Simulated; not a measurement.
# CsAlCl4, PBE: a self-consistent calculation at fixed positions

Program: an electronic-structure code (development build), plane waves with its own PAW datasets. The cell is a known structure type with other elements put in, at an estimated volume. It was generated, and needn't be a real material. It carries a charge of -1 e.

## Input

Lengths are in Å, energies in eV and positions fractional. Keys for the starting density, mixing and convergence are left out.

```yaml
crystal:
  lattice:
    - [4.36177, 0.0, 0.0]
    - [0.0, 4.36177, 0.0]
    - [0.0, 0.0, 7.51811]
  atoms:
    - { symbol: Cs, position: [0.5, 0.5, 0.5] }
    - { symbol: Al, position: [0.0, 0.0, 0.0] }
    - { symbol: Cl, position: [0.5, 0.0, 0.0] }
    - { symbol: Cl, position: [0.0, 0.5, 0.0] }
    - { symbol: Cl, position: [0.0, 0.0, 0.277] }
    - { symbol: Cl, position: [0.0, 0.0, 0.723] }
kpoints:
  mp_grid: { grid: [4, 4, 3], shift: [0.5, 0.5, 0.0] }
magnetization:
  spin_polarized: false
scf:
  occupations: { method: fermi_dirac }
  lower_state_search: "off"
hamiltonian:
  pseudopotentials: { kind: paw }
  xc: pbe
total_charge: -1
basis:
  ecutwfc: 420
```

## Result

- Free energy: -10525.1730 eV per cell, -1754.1955 eV per atom (its zero depends on the PAW datasets)
- Energy extrapolated to zero smearing: -10525.1405 eV per cell
- Valence electrons: 41
- k-points at the start of the run: 6
- Spin: not polarised

Electrons near each atom are the smooth valence density's integral over a sphere (radii in Å: Cs 1.40, Al 1.40, Cl 1.28). The spheres may overlap, only waves up to 11 Å⁻¹ are summed, and the values aren't ionic charges.

| Atom | Electrons |
|---|---|
| Cs 1 | 6.77 |
| Al 2 | 3.66 |
| Cl 3 | 6.52 |
| Cl 4 | 6.52 |
| Cl 5 | 6.43 |
| Cl 6 | 6.43 |

Long-wave Fourier components of the smooth valence density, as the integral over the cell of the density times exp(-iG·r), in electrons:

| h k l | d, Å | Re | Im |
|---|---|---|---|
| 0 0 1 | 7.518 | 5.41 | 0.00 |
| 0 1 0 | 4.362 | 6.41 | 0.00 |
| 1 0 0 | 4.362 | 6.41 | 0.00 |
| 0 1 1 | 3.773 | 3.74 | 0.00 |
| 0 1 -1 | 3.773 | 3.74 | 0.00 |
| 1 0 1 | 3.773 | 3.74 | 0.00 |
| 1 0 -1 | 3.773 | 3.74 | 0.00 |
| 0 0 2 | 3.759 | 5.80 | 0.00 |
| 1 1 0 | 3.084 | 3.60 | 0.00 |
| 1 -1 0 | 3.084 | 3.60 | 0.00 |
| 1 1 1 | 2.853 | -9.90 | 0.00 |
| 1 1 -1 | 2.853 | -9.90 | 0.00 |
| 1 -1 1 | 2.853 | -9.90 | 0.00 |
| 1 -1 -1 | 2.853 | -9.90 | 0.00 |

This state isn't known to be the ground state.
